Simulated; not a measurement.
# Pb3I6, a composed functional: a self-consistent calculation at fixed positions

Program: an electronic-structure code (development build), plane waves with its own PAW datasets. The cell is strained, with displaced atoms. It was generated, and needn't be a real material.

## Input

Lengths are in Å, energies in eV and positions fractional. Keys for the starting density, mixing and convergence are left out.

```yaml
crystal:
  lattice:
    - [4.555853, 0.074566, -0.004476]
    - [-2.213351, 3.883527, 0.098096]
    - [-0.020567, 0.508549, 20.756231]
  atoms:
    - { symbol: Pb, position: [0.972586, 0.959885, 0.986444] }
    - { symbol: Pb, position: [0.974241, 0.993, 0.334289] }
    - { symbol: Pb, position: [0.641064, 0.292745, 0.668007] }
    - { symbol: I, position: [0.978976, 0.973988, 0.573627] }
    - { symbol: I, position: [0.322572, 0.683289, 0.076292] }
    - { symbol: I, position: [0.664576, 0.278375, 0.918238] }
    - { symbol: I, position: [0.359896, 0.6824, 0.75375] }
    - { symbol: I, position: [0.707283, 0.349642, 0.250623] }
    - { symbol: I, position: [0.327797, 0.692508, 0.427017] }
kpoints:
  mp_grid: { grid: [5, 5, 1], shift: [0.5, 0.0, 0.0] }
magnetization:
  spin_polarized: false
scf:
  occupations: { method: fermi_dirac }
  lower_state_search: "off"
hamiltonian:
  pseudopotentials: { kind: paw }
  xc: { exchange: { pbe: 0.24, rpbe: 0.76 }, correlation: lyp }
basis:
  ecutwfc: 420
```

## Result

- Free energy: -80806.6541 eV per cell, -8978.5171 eV per atom (its zero depends on the PAW datasets)
- Energy extrapolated to zero smearing: -80806.6540 eV per cell
- Valence electrons: 144
- k-points at the start of the run: 13
- Spin: not polarised

Electrons near each atom are the smooth valence density's integral over a sphere (radii in Å: Pb 1.40, I 1.40). The spheres may overlap, only waves up to 11 Å⁻¹ are summed, and the values aren't ionic charges.

| Atom | Electrons |
|---|---|
| Pb 1 | 11.97 |
| Pb 2 | 11.89 |
| Pb 3 | 11.88 |
| I 4 | 15.10 |
| I 5 | 15.13 |
| I 6 | 15.21 |
| I 7 | 15.14 |
| I 8 | 15.14 |
| I 9 | 15.11 |

Long-wave Fourier components of the smooth valence density, as its integral over the cell times exp(-iG·r), in electrons:

| h k l | d, Å | Re | Im |
|---|---|---|---|
| 0 0 1 | 20.738 | -0.27 | 1.81 |
| 0 0 2 | 10.369 | 4.68 | 3.77 |
| 0 0 3 | 6.912 | 31.5 | 2.63 |
| 0 0 4 | 5.184 | 8.59 | 1.63 |
| 0 0 5 | 4.147 | -2.62 | 2.35 |
| 1 0 0 | 3.994 | -3.95 | 2.99 |
| 1 0 1 | 3.938 | -8.44 | -4.73 |
| 0 1 0 | 3.916 | 4.15 | 7.64 |
| 1 0 -1 | 3.906 | -9.12 | 14.1 |
| 0 1 1 | 3.882 | -5.76 | -4.51 |
| 1 -1 0 | 3.882 | -12.9 | 4.41 |
| 1 -1 -1 | 3.834 | -11.1 | -2.43 |
| 0 1 -1 | 3.814 | -9.77 | -7.07 |
| 1 -1 1 | 3.797 | -11.9 | -5.13 |

This state isn't known to be the ground state.
